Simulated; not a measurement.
# Ag3BO3, a composed functional: a self-consistent calculation at fixed positions

Program: an electronic-structure code (development build), plane waves with its own PAW datasets. The cell is strained, with displaced atoms. It was generated, and needn't be a real material.

## Input

Lengths are in Å, energies in eV and positions fractional. Keys for the starting density, mixing and convergence are left out.

```yaml
crystal:
  lattice:
    - [4.897459, 2.804367, 1.123853]
    - [-4.907894, 2.824339, 1.119052]
    - [0.012079, -5.625433, 1.113175]
  atoms:
    - { symbol: Ag, position: [0.491864, 0.504159, 0.993484] }
    - { symbol: Ag, position: [9.4e-05, 0.500992, 0.499994] }
    - { symbol: Ag, position: [0.517142, 0.010796, 0.5171] }
    - { symbol: B, position: [0.007005, 0.009077, 0.006961] }
    - { symbol: O, position: [0.863931, 0.13274, 4.2e-05] }
    - { symbol: O, position: [0.00239, 0.855788, 0.134027] }
    - { symbol: O, position: [0.128966, 0.995494, 0.858078] }
kpoints:
  mp_grid: { grid: [6, 6, 6], shift: [0.0, 0.0, 0.0] }
magnetization:
  spin_polarized: false
scf:
  occupations: { method: fermi_dirac }
  lower_state_search: "off"
hamiltonian:
  pseudopotentials: { kind: paw }
  xc:
    exchange: { pbe: { weight: 1.0, kappa: 1.299, mu: 0.1757 } }
    correlation: { pbe: { weight: 1.0, beta: 0.0693 } }
basis:
  ecutwfc: 420
```

## Result

- Free energy: -24524.4706 eV per cell, -3503.4958 eV per atom (its zero depends on the PAW datasets)
- Energy extrapolated to zero smearing: -24524.4594 eV per cell
- Valence electrons: 78
- k-points at the start of the run: 112
- Spin: not polarised

Electrons near each atom are the smooth valence density's integral over a sphere (radii in Å: Ag 1.40, B 1.15, O 0.95). The spheres may overlap, only waves up to 11 Å⁻¹ are summed, and the values aren't ionic charges.

| Atom | Electrons |
|---|---|
| Ag 1 | 18.02 |
| Ag 2 | 18.05 |
| Ag 3 | 18.07 |
| B 4 | 5.93 |
| O 5 | 5.92 |
| O 6 | 5.84 |
| O 7 | 5.89 |

Long-wave Fourier components of the smooth valence density, as its integral over the cell times exp(-iG·r), in electrons:

| h k l | d, Å | Re | Im |
|---|---|---|---|
| 1 -1 0 | 4.903 | -7.76 | -1.12 |
| 0 1 -1 | 4.889 | -7.75 | -2.44 |
| 1 0 -1 | 4.872 | -7.48 | 2.50 |
| 1 0 0 | 3.122 | -0.83 | 0.73 |
| 0 1 0 | 3.121 | -1.21 | -0.18 |
| 0 0 1 | 3.116 | -1.10 | 2.02 |
| 1 -2 1 | 2.831 | -14.0 | -2.16 |
| 2 -1 -1 | 2.821 | -13.8 | -0.92 |
| 1 1 -2 | 2.813 | -13.9 | -1.05 |
| 1 -1 1 | 2.633 | 37.8 | -0.03 |
| 1 1 -1 | 2.629 | 38.1 | -1.04 |
| 1 -1 -1 | 2.627 | 38.0 | 0.99 |
| 2 -2 0 | 2.451 | 27.5 | -7.48 |
| 0 2 -2 | 2.444 | 28.1 | -9.66 |

This state isn't known to be the ground state.
